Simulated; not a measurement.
# I2O2, HSE06: a self-consistent calculation at fixed positions

Program: an electronic-structure code (development build), plane waves with its own PAW datasets. The cell is a crystal's, with a point defect. It was generated, and needn't be a real material.

## Input

Lengths are in Å, energies in eV and positions fractional. Keys for the starting density, mixing and convergence are left out.

```yaml
crystal:
  lattice:
    - [0.003368, 3.997197, -0.011049]
    - [3.834991, 0.003233, -0.049896]
    - [2.029853, 2.02374, -8.432757]
  atoms:
    - { symbol: I, position: [0.164803, 0.164483, 0.686308] }
    - { symbol: I, position: [0.830736, 0.823641, 0.338733] }
    - { symbol: O, position: [0.494669, 0.986286, 0.999831] }
    - { symbol: O, position: [0.981538, 0.525919, 0.994567] }
kpoints:
  mp_grid: { grid: [3, 3, 2], shift: [0, 0, 0] }
magnetization:
  spin_polarized: false
scf:
  occupations: { method: fermi_dirac, width: 0.0683 }
hamiltonian:
  pseudopotentials: { kind: paw }
  xc: hse06
basis:
  ecutwfc: 420
```

## Result

The hybrid ran on the mesh above. Its free energy and density were then corrected to a 5×5×2 mesh, by adding the change that a PBE run showed between the two meshes.

- Free energy: -16153.4481 eV per cell, -4038.3620 eV per atom (its zero depends on the PAW datasets)
- Valence electrons: 46
- k-points at the start of the run: 10
- Spin: not polarised

Electrons near each atom are the smooth valence density's integral over a sphere (radii in Å: I 1.40, O 0.95). The spheres may overlap, only waves up to 11 Å⁻¹ are summed, and the values aren't ionic charges.

| Atom | Electrons |
|---|---|
| I 1 | 14.73 |
| I 2 | 14.76 |
| O 3 | 5.05 |
| O 4 | 5.06 |

Long-wave Fourier components of the smooth valence density, as its integral over the cell times exp(-iG·r), in electrons:

| h k l | d, Å | Re | Im |
|---|---|---|---|
| 0 0 1 | 8.400 | -2.75 | 1.33 |
| 0 0 2 | 4.200 | -4.16 | 2.57 |
| 1 0 1 | 3.893 | 12.8 | -0.30 |
| 1 0 0 | 3.884 | 11.9 | 0.62 |
| 0 1 1 | 3.759 | 13.1 | 0.45 |
| 0 1 0 | 3.717 | 11.2 | 1.67 |
| 1 0 2 | 3.262 | -21.2 | 3.71 |
| 1 0 -1 | 3.245 | -21.2 | -1.75 |
| 0 1 2 | 3.203 | -20.8 | 3.32 |
| 0 1 -1 | 3.126 | -20.6 | -1.17 |
| 0 0 3 | 2.800 | 25.9 | -3.96 |
| 1 1 1 | 2.769 | 10.5 | -0.93 |
| 1 -1 0 | 2.765 | 10.6 | -1.33 |
| 1 1 2 | 2.648 | -14.7 | 0.14 |

This state isn't known to be the ground state.
